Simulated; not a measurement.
# Hf2Zn4, revPBE: a self-consistent calculation at fixed positions

Program: an electronic-structure code (development build), plane waves with its own PAW datasets. The cell matches entry 7221109 of the Crystallography Open Database, at 0.977 times its volume per atom.

## Input

Lengths are in Å, energies in eV and positions fractional. Keys for the starting density, mixing and convergence are left out.

```yaml
crystal:
  lattice:
    - [0.0, 3.632085, 3.632085]
    - [3.632085, 0.0, 3.632085]
    - [3.632085, 3.632085, 0.0]
  atoms:
    - { symbol: Hf, position: [0.0, 0.0, 0.0] }
    - { symbol: Hf, position: [0.25, 0.25, 0.25] }
    - { symbol: Zn, position: [0.625, 0.625, 0.625] }
    - { symbol: Zn, position: [0.125, 0.625, 0.625] }
    - { symbol: Zn, position: [0.625, 0.625, 0.125] }
    - { symbol: Zn, position: [0.625, 0.125, 0.625] }
kpoints:
  mp_grid: { grid: [4, 4, 4], shift: [0.0, 0.0, 0.0] }
magnetization:
  spin_polarized: false
scf:
  occupations: { method: tetrahedron }
  lower_state_search: "off"
hamiltonian:
  pseudopotentials: { kind: paw }
  xc: revpbe
basis:
  ecutwfc: 420
```

## Result

- Free energy: -44752.9399 eV per cell, -7458.8233 eV per atom (its zero depends on the PAW datasets)
- Valence electrons: 100
- k-points at the start of the run: 8
- Spin: not polarised

Electrons near each atom are the smooth valence density's integral over a sphere (radii in Å: Hf 1.40, Zn 1.40). The spheres may overlap, only waves up to 11 Å⁻¹ are summed, and the values aren't ionic charges.

| Atom | Electrons |
|---|---|
| Hf 1 | 23.98 |
| Hf 2 | 23.98 |
| Zn 3 | 11.64 |
| Zn 4 | 11.64 |
| Zn 5 | 11.64 |
| Zn 6 | 11.64 |

Long-wave Fourier components of the smooth valence density, as its integral over the cell times exp(-iG·r), in electrons:

| h k l | d, Å | Re | Im |
|---|---|---|---|
| 0 1 0 | 4.194 | 6.84 | -6.84 |
| 1 0 0 | 4.194 | 6.84 | -6.84 |
| 1 1 1 | 4.194 | 6.84 | 6.84 |
| 0 0 1 | 4.194 | 6.84 | -6.84 |
| 0 1 -1 | 2.568 | 30.8 | 0.00 |
| 1 0 -1 | 2.568 | 30.8 | 0.00 |
| 1 1 2 | 2.568 | 30.8 | 0.00 |
| 1 2 1 | 2.568 | 30.8 | 0.00 |
| 1 -1 0 | 2.568 | 30.8 | 0.00 |
| 2 1 1 | 2.568 | 30.8 | 0.00 |
| 1 2 2 | 2.190 | 23.0 | -23.0 |
| 2 1 2 | 2.190 | 23.0 | -23.0 |
| 0 2 1 | 2.190 | 23.0 | 23.0 |
| 2 0 1 | 2.190 | 23.0 | 23.0 |

This state isn't known to be the ground state.
